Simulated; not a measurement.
# Ru2LuGe2, PBE with spin-orbit coupling: a self-consistent calculation at fixed positions

Program: an electronic-structure code (development build), plane waves with its own PAW datasets. The cell is a known structure type with other elements put in, at an estimated volume. It was generated, and needn't be a real material.

## Input

Lengths are in Å, energies in eV and positions fractional. Keys for the starting density, mixing and convergence are left out.

```yaml
crystal:
  lattice:
    - [0.0, 4.237918, 0.0]
    - [4.237918, 0.0, 0.0]
    - [2.118959, 2.118959, -4.959298]
  atoms:
    - { symbol: Ru, position: [0.75, 0.25, 0.5] }
    - { symbol: Ru, position: [0.25, 0.75, 0.5] }
    - { symbol: Lu, position: [0.0, 0.0, 0.0] }
    - { symbol: Ge, position: [0.369, 0.369, 0.262] }
    - { symbol: Ge, position: [0.631, 0.631, 0.738] }
kpoints:
  mp_grid: { grid: [5, 5, 4], shift: [0.0, 0.0, 0.0] }
magnetization:
  noncollinear: true
  spin_orbit: true
scf:
  occupations: { method: fermi_dirac, width: 0.035 }
hamiltonian:
  pseudopotentials: { kind: paw_fr }
  xc: pbe
basis:
  ecutwfc: 420
```

## Result

- Free energy: -35103.0694 eV per cell, -7020.6139 eV per atom (its zero depends on the PAW datasets)
- Energy extrapolated to zero smearing: -35103.0645 eV per cell
- Valence electrons: 85
- k-points at the start of the run: 33
- Spin: spinor wavefunctions, with every site's spin moment under 0.01 μB

Electrons near each atom are the smooth valence density's integral over a sphere (radii in Å: Ru 1.40, Lu 1.40, Ge 1.40). The spheres may overlap, only waves up to 11 Å⁻¹ are summed, and the values aren't ionic charges.

| Atom | Electrons |
|---|---|
| Ru 1 | 15.40 |
| Ru 2 | 15.40 |
| Lu 3 | 22.68 |
| Ge 4 | 13.55 |
| Ge 5 | 13.55 |

Long-wave Fourier components of the smooth valence density, as its integral over the cell times exp(-iG·r), in electrons:

| h k l | d, Å | Re | Im |
|---|---|---|---|
| 0 0 1 | 4.959 | -7.04 | 0.00 |
| 0 1 0 | 3.897 | 4.53 | 0.00 |
| 0 1 1 | 3.897 | 4.53 | 0.00 |
| 1 0 0 | 3.897 | 4.53 | 0.00 |
| 1 0 1 | 3.897 | 4.53 | 0.00 |
| 1 1 1 | 2.997 | 17.1 | 0.00 |
| 1 -1 0 | 2.997 | 17.1 | 0.00 |
| 0 1 2 | 2.607 | 29.5 | 0.00 |
| 0 1 -1 | 2.607 | 29.5 | 0.00 |
| 1 0 2 | 2.607 | 29.5 | 0.00 |
| 1 0 -1 | 2.607 | 29.5 | 0.00 |
| 1 1 0 | 2.565 | 30.6 | 0.00 |
| 1 1 2 | 2.565 | 30.6 | 0.00 |
| 1 -1 1 | 2.565 | 30.6 | 0.00 |

This state isn't known to be the ground state.
